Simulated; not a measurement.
# Eu2NiH6, PBE: a self-consistent calculation at fixed positions

Program: an electronic-structure code (development build), plane waves with its own PAW datasets. The cell is a known structure type with other elements put in, at an estimated volume. It was generated, and needn't be a real material.

## Input

Lengths are in Å, energies in eV and positions fractional. Keys for the starting density, mixing and convergence are left out.

```yaml
crystal:
  lattice:
    - [5.48727907, 0.0, 0.0]
    - [-2.74363953, 4.75212664, 0.0]
    - [0.0, 0.0, 4.0862718]
  atoms:
    - { symbol: Eu, position: [0.3333, 0.6667, 0.2641] }
    - { symbol: Eu, position: [0.6667, 0.3333, 0.7359] }
    - { symbol: Ni, position: [0.0, 0.0, 0.0] }
    - { symbol: H, position: [0.8221, 0.1779, 0.243] }
    - { symbol: H, position: [0.8221, 0.6442, 0.243] }
    - { symbol: H, position: [0.3558, 0.1779, 0.243] }
    - { symbol: H, position: [0.1779, 0.8221, 0.757] }
    - { symbol: H, position: [0.6442, 0.8221, 0.757] }
    - { symbol: H, position: [0.1779, 0.3558, 0.757] }
kpoints:
  mp_grid: { grid: [4, 4, 5], shift: [0.0, 0.0, 0.5] }
magnetization:
  spin_polarized: true
scf:
  occupations: { method: fermi_dirac, width: 0.0135 }
hamiltonian:
  pseudopotentials: { kind: paw }
  xc: pbe
basis:
  ecutwfc: 420
```

## Result

- Free energy: -23470.5013 eV per cell, -2607.8335 eV per atom (its zero depends on the PAW datasets)
- Energy extrapolated to zero smearing: -23470.4993 eV per cell
- Valence electrons: 58
- k-points at the start of the run: 27
- Spin: collinear
- Total spin moment of the cell: about 14.7 μB

Electrons near each atom are the smooth valence density's integral over a sphere (radii in Å: Eu 1.40, Ni 1.38, H 0.66). The spheres may overlap, only waves up to 11 Å⁻¹ are summed, and the values aren't ionic charges. The spin moments are the program's own, from other spheres that don't overlap.

| Atom | Electrons | Spin moment, μB |
|---|---|---|
| Eu 1 | 14.74 | 6.55 |
| Eu 2 | 14.74 | 6.55 |
| Ni 3 | 17.28 | 0.84 |
| H 4 | 0.62 | 0.00 |
| H 5 | 0.62 | 0.00 |
| H 6 | 0.62 | 0.00 |
| H 7 | 0.62 | 0.00 |
| H 8 | 0.62 | 0.00 |
| H 9 | 0.62 | 0.00 |

Long-wave Fourier components of the smooth valence density, as its integral over the cell times exp(-iG·r), in electrons:

| h k l | d, Å | Re | Im |
|---|---|---|---|
| 0 1 0 | 4.752 | 3.34 | 0.00 |
| 1 0 0 | 4.752 | 3.34 | 0.00 |
| 1 -1 0 | 4.752 | 3.32 | 0.00 |
| 0 0 1 | 4.086 | 13.4 | 0.00 |
| 0 1 1 | 3.098 | 30.3 | 0.00 |
| 0 1 -1 | 3.098 | -1.07 | 0.00 |
| 1 0 1 | 3.098 | -1.07 | 0.00 |
| 1 0 -1 | 3.098 | 30.3 | 0.00 |
| 1 -1 1 | 3.098 | 30.3 | 0.00 |
| 1 -1 -1 | 3.098 | -1.06 | 0.00 |
| 1 1 0 | 2.744 | 29.6 | 0.00 |
| 1 -2 0 | 2.744 | 29.6 | 0.00 |
| 2 -1 0 | 2.744 | 29.6 | 0.00 |
| 0 2 0 | 2.376 | 2.46 | 0.00 |

This state isn't known to be the ground state.
